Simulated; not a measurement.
# MoCrO6Sr2, PBE +U: a self-consistent calculation at fixed positions

Program: an electronic-structure code (development build), plane waves with its own PAW datasets. The cell is a known structure type with other elements put in, at an estimated volume. It was generated, and needn't be a real material.

## Input

Lengths are in Å, energies in eV and positions fractional. Keys for the starting density, mixing and convergence are left out.

```yaml
crystal:
  lattice:
    - [0.0, 5.60946961, 0.0]
    - [5.60946961, 0.0, 0.0]
    - [2.80473481, 2.80473481, -4.00483415]
  atoms:
    - { symbol: Mo, position: [0.5, 0.5, 0.0], spin: 2.0 }
    - { symbol: Cr, position: [0.0, 0.0, 0.0], spin: -3.0 }
    - { symbol: O, position: [0.2277, 0.2861, 0.0], spin: 0.0 }
    - { symbol: O, position: [0.2861, 0.7723, 0.0], spin: 0.0 }
    - { symbol: O, position: [0.7723, 0.7139, 0.0], spin: 0.0 }
    - { symbol: O, position: [0.7139, 0.2277, 0.0], spin: 0.0 }
    - { symbol: O, position: [0.2571, 0.2571, 0.4858], spin: 0.0 }
    - { symbol: O, position: [0.7429, 0.7429, 0.5142], spin: 0.0 }
    - { symbol: Sr, position: [0.75, 0.25, 0.5], spin: 0.0 }
    - { symbol: Sr, position: [0.25, 0.75, 0.5], spin: 0.0 }
kpoints:
  mp_grid: { grid: [4, 4, 5], shift: [0.5, 0.5, 0.0] }
magnetization:
  spin_polarized: true
scf:
  occupations: { method: fermi_dirac }
hamiltonian:
  pseudopotentials: { kind: paw }
  xc: pbe
  hubbard:
    projectors: all-electron-ortho-atomic
    sites: [{ species: Cr, l: d, u: 3.57, j: 0.52 }]
    double_counting: amf
basis:
  ecutwfc: 420
```

## Result

- Free energy: -18837.6553 eV per cell, -1883.7655 eV per atom (its zero depends on the PAW datasets)
- Energy extrapolated to zero smearing: -18837.6218 eV per cell
- Valence electrons: 84
- k-points at the start of the run: 40
- Spin: collinear
- Total spin moment of the cell: about -0.5 μB

Electrons near each atom are the smooth valence density's integral over a sphere (radii in Å: Mo 1.40, Cr 1.40, O 0.95, Sr 1.40). The spheres may overlap, only waves up to 11 Å⁻¹ are summed, and the values aren't ionic charges. The spin moments are the program's own, from other spheres that don't overlap.

| Atom | Electrons | Spin moment, μB |
|---|---|---|
| Mo 1 | 13.63 | 0.18 |
| Cr 2 | 13.62 | -0.67 |
| O 3 | 5.73 | 0.00 |
| O 4 | 5.73 | 0.00 |
| O 5 | 5.73 | 0.00 |
| O 6 | 5.73 | 0.00 |
| O 7 | 5.72 | -0.03 |
| O 8 | 5.72 | -0.03 |
| Sr 9 | 8.03 | 0.00 |
| Sr 10 | 8.03 | 0.00 |

Eigenvalues of the Hubbard occupation matrices (spin up; spin down):

- Cr 2 3d: 0.19 0.20 0.24 0.27 0.98; 0.14 0.23 0.29 0.98 0.98

Long-wave Fourier components of the smooth valence density, as its integral over the cell times exp(-iG·r), in electrons:

| h k l | d, Å | Re | Im |
|---|---|---|---|
| 0 1 0 | 4.595 | -0.36 | 0.00 |
| 0 1 1 | 4.595 | -0.36 | 0.00 |
| 1 0 0 | 4.595 | -0.36 | 0.00 |
| 1 0 1 | 4.595 | -0.36 | 0.00 |
| 0 0 1 | 4.005 | 18.4 | 0.00 |
| 1 1 1 | 3.966 | 17.7 | 0.00 |
| 1 -1 0 | 3.966 | 17.7 | 0.00 |
| 1 1 0 | 2.818 | 15.3 | 0.00 |
| 1 1 2 | 2.818 | 15.3 | 0.00 |
| 1 -1 1 | 2.818 | 15.3 | 0.00 |
| 1 -1 -1 | 2.818 | 15.3 | 0.00 |
| 0 2 1 | 2.805 | 17.0 | 0.00 |
| 2 0 1 | 2.805 | 17.0 | 0.00 |
| 0 1 -1 | 2.411 | 2.45 | 0.00 |

This state isn't known to be the ground state.
